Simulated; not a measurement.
# In4Pd2Ca2, a composed functional: a self-consistent calculation at fixed positions

Program: an electronic-structure code (development build), plane waves with its own PAW datasets. The cell is a known structure type with other elements put in, at an estimated volume. It was generated, and needn't be a real material.

## Input

Lengths are in Å, energies in eV and positions fractional. Keys for the starting density, mixing and convergence are left out.

```yaml
crystal:
  lattice:
    - [4.47418373, 0.0, 0.0]
    - [2.23709187, -5.26881997, 0.0]
    - [0.0, 0.0, -7.44821353]
  atoms:
    - { symbol: In, position: [0.36418, 0.27164, 0.94871] }
    - { symbol: In, position: [0.63582, 0.72836, 0.44871] }
    - { symbol: In, position: [0.63582, 0.72836, 0.05129] }
    - { symbol: In, position: [0.36418, 0.27164, 0.55129] }
    - { symbol: Pd, position: [0.78843, 0.42314, 0.75] }
    - { symbol: Pd, position: [0.21157, 0.57686, 0.25] }
    - { symbol: Ca, position: [0.07451, 0.85098, 0.75] }
    - { symbol: Ca, position: [0.92549, 0.14902, 0.25] }
kpoints:
  mp_grid: { grid: [5, 4, 3], shift: [0.5, 0.0, 0.5] }
magnetization:
  spin_polarized: false
scf:
  occupations: { method: cold, width: 0.0124 }
  lower_state_search: "off"
hamiltonian:
  pseudopotentials: { kind: paw }
  xc: { exchange: { rpw86: 0.44, b88: 0.56 }, correlation: pbesol }
basis:
  ecutwfc: 420
```

## Result

- Free energy: -40246.4279 eV per cell, -5030.8035 eV per atom (its zero depends on the PAW datasets)
- Energy extrapolated to zero smearing: -40246.4278 eV per cell
- Valence electrons: 108
- k-points at the start of the run: 22
- Spin: not polarised

Electrons near each atom are the smooth valence density's integral over a sphere (radii in Å: In 1.40, Pd 1.40, Ca 1.40). The spheres may overlap, only waves up to 11 Å⁻¹ are summed, and the values aren't ionic charges.

| Atom | Electrons |
|---|---|
| In 1 | 11.60 |
| In 2 | 11.60 |
| In 3 | 11.60 |
| In 4 | 11.60 |
| Pd 5 | 17.39 |
| Pd 6 | 17.39 |
| Ca 7 | 8.48 |
| Ca 8 | 8.48 |

Long-wave Fourier components of the smooth valence density, as its integral over the cell times exp(-iG·r), in electrons:

| h k l | d, Å | Re | Im |
|---|---|---|---|
| 0 1 0 | 5.269 | -24.0 | 0.00 |
| 0 1 1 | 4.301 | 14.1 | 0.00 |
| 0 1 -1 | 4.301 | -14.1 | 0.00 |
| 1 0 0 | 4.118 | -5.75 | 0.00 |
| 1 1 0 | 4.118 | -5.75 | 0.00 |
| 0 0 2 | 3.724 | -11.6 | 0.00 |
| 1 0 1 | 3.604 | -11.7 | 0.00 |
| 1 0 -1 | 3.604 | 11.7 | 0.00 |
| 1 1 1 | 3.604 | 11.6 | 0.00 |
| 1 1 -1 | 3.604 | -11.6 | 0.00 |
| 0 1 2 | 3.041 | 10.9 | 0.00 |
| 0 1 -2 | 3.041 | 10.9 | 0.00 |
| 1 2 0 | 2.763 | 10.7 | 0.00 |
| 1 -1 0 | 2.763 | 10.7 | 0.00 |

This state isn't known to be the ground state.
